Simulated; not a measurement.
# Os3Pd, PBE with spin-orbit coupling: a self-consistent calculation at fixed positions

Program: an electronic-structure code (development build), plane waves with its own PAW datasets. The cell is a known structure type with other elements put in, at an estimated volume. It was generated, and needn't be a real material.

## Input

Lengths are in Å, energies in eV and positions fractional. Keys for the starting density, mixing and convergence are left out.

```yaml
crystal:
  lattice:
    - [4.03365483, 0.0, 0.0]
    - [0.0, 4.03365483, 0.0]
    - [0.0, 0.0, 4.03365483]
  atoms:
    - { symbol: Os, position: [0.0, 0.5, 0.5], spin: 2, spin_axis: [0.0, 0.0, 1.0] }
    - { symbol: Os, position: [0.5, 0.0, 0.5], spin: 2, spin_axis: [0.0, 0.0, 1.0] }
    - { symbol: Os, position: [0.5, 0.5, 0.0], spin: 2, spin_axis: [0.0, 0.0, 1.0] }
    - { symbol: Pd, position: [0.0, 0.0, 0.0], spin: 1, spin_axis: [0.0, 0.0, 1.0] }
kpoints:
  mp_grid: { grid: [5, 5, 5], shift: [0.0, 0.0, 0.0] }
magnetization:
  noncollinear: true
  spin_orbit: true
scf:
  occupations: { method: fermi_dirac }
hamiltonian:
  pseudopotentials: { kind: paw_fr }
  xc: pbe
basis:
  ecutwfc: 420
```

## Result

- Free energy: -41214.3989 eV per cell, -10303.5997 eV per atom (its zero depends on the PAW datasets)
- Energy extrapolated to zero smearing: -41214.3337 eV per cell
- Valence electrons: 66
- k-points at the start of the run: 18
- Spin: spinor wavefunctions, with every site's spin moment under 0.01 μB

Electrons near each atom are the smooth valence density's integral over a sphere (radii in Å: Os 1.40, Pd 1.40). The spheres may overlap, only waves up to 11 Å⁻¹ are summed, and the values aren't ionic charges.

| Atom | Electrons |
|---|---|
| Os 1 | 14.63 |
| Os 2 | 14.63 |
| Os 3 | 14.63 |
| Pd 4 | 17.38 |

Long-wave Fourier components of the smooth valence density, as its integral over the cell times exp(-iG·r), in electrons:

| h k l | d, Å | Re | Im |
|---|---|---|---|
| 0 0 1 | 4.034 | 2.47 | 0.00 |
| 0 1 0 | 4.034 | 2.47 | 0.00 |
| 1 0 0 | 4.034 | 2.47 | 0.00 |
| 0 1 1 | 2.852 | 2.59 | 0.00 |
| 0 1 -1 | 2.852 | 2.59 | 0.00 |
| 1 0 1 | 2.852 | 2.59 | 0.00 |
| 1 0 -1 | 2.852 | 2.59 | 0.00 |
| 1 1 0 | 2.852 | 2.59 | 0.00 |
| 1 -1 0 | 2.852 | 2.59 | 0.00 |
| 1 1 1 | 2.329 | 28.5 | 0.00 |
| 1 1 -1 | 2.329 | 28.5 | 0.00 |
| 1 -1 1 | 2.329 | 28.5 | 0.00 |
| 1 -1 -1 | 2.329 | 28.5 | 0.00 |
| 0 0 2 | 2.017 | 22.9 | 0.00 |

This state isn't known to be the ground state.
